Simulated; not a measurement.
# SrAs2Ag4, PBE0: a self-consistent calculation at fixed positions

Program: an electronic-structure code (development build), plane waves with its own PAW datasets. The cell is a known structure type with other elements put in, at an estimated volume. It was generated, and needn't be a real material.

## Input

Lengths are in Å, energies in eV and positions fractional. Keys for the starting density, mixing and convergence are left out.

```yaml
crystal:
  lattice:
    - [2.243144, 3.885234, 0.0]
    - [-2.243144, 3.885234, 0.0]
    - [0.0, -2.590156, 8.344228]
  atoms:
    - { symbol: Sr, position: [0.0, 0.0, 0.0] }
    - { symbol: As, position: [0.2474, 0.2474, 0.7422] }
    - { symbol: As, position: [0.7526, 0.7526, 0.2578] }
    - { symbol: Ag, position: [0.1434, 0.1434, 0.4302] }
    - { symbol: Ag, position: [0.8566, 0.8566, 0.5698] }
    - { symbol: Ag, position: [0.4385, 0.4385, 0.3155] }
    - { symbol: Ag, position: [0.5615, 0.5615, 0.6845] }
kpoints:
  mp_grid: { grid: [3, 3, 1], shift: [0, 0, 0] }
magnetization:
  spin_polarized: false
scf:
  occupations: { method: fermi_dirac }
hamiltonian:
  pseudopotentials: { kind: paw }
  xc: pbe0
basis:
  ecutwfc: 420
```

## Result

The hybrid ran on the mesh above. Its free energy and density were then corrected to a 5×5×2 mesh, by adding the change that a PBE run showed between the two meshes.

- Free energy: -43636.0681 eV per cell, -6233.7240 eV per atom (its zero depends on the PAW datasets)
- Valence electrons: 116
- k-points at the start of the run: 4
- Spin: not polarised

Electrons near each atom are the smooth valence density's integral over a sphere (radii in Å: Sr 1.40, As 1.40, Ag 1.40). The spheres may overlap, only waves up to 11 Å⁻¹ are summed, and the values aren't ionic charges.

| Atom | Electrons |
|---|---|
| Sr 1 | 7.96 |
| As 2 | 14.15 |
| As 3 | 14.15 |
| Ag 4 | 18.19 |
| Ag 5 | 18.19 |
| Ag 6 | 18.23 |
| Ag 7 | 18.23 |

Long-wave Fourier components of the smooth valence density, as its integral over the cell times exp(-iG·r), in electrons:

| h k l | d, Å | Re | Im |
|---|---|---|---|
| 0 0 1 | 8.344 | -39.4 | 0.00 |
| 0 0 2 | 4.172 | -19.0 | 0.00 |
| 1 0 0 | 3.839 | -2.70 | 0.00 |
| 0 1 0 | 3.839 | -2.70 | 0.00 |
| 1 1 -1 | 3.839 | -2.70 | 0.00 |
| 1 0 -1 | 3.711 | -3.09 | 0.00 |
| 0 1 -1 | 3.711 | -3.09 | 0.00 |
| 1 1 0 | 3.711 | -3.11 | 0.00 |
| 1 0 1 | 3.301 | 2.97 | 0.00 |
| 0 1 1 | 3.301 | 2.97 | 0.00 |
| 1 1 -2 | 3.301 | 2.98 | 0.00 |
| 0 1 -2 | 3.069 | 10.1 | 0.00 |
| 1 0 -2 | 3.069 | 10.1 | 0.00 |
| 1 1 1 | 3.069 | 10.1 | 0.00 |

This state isn't known to be the ground state.
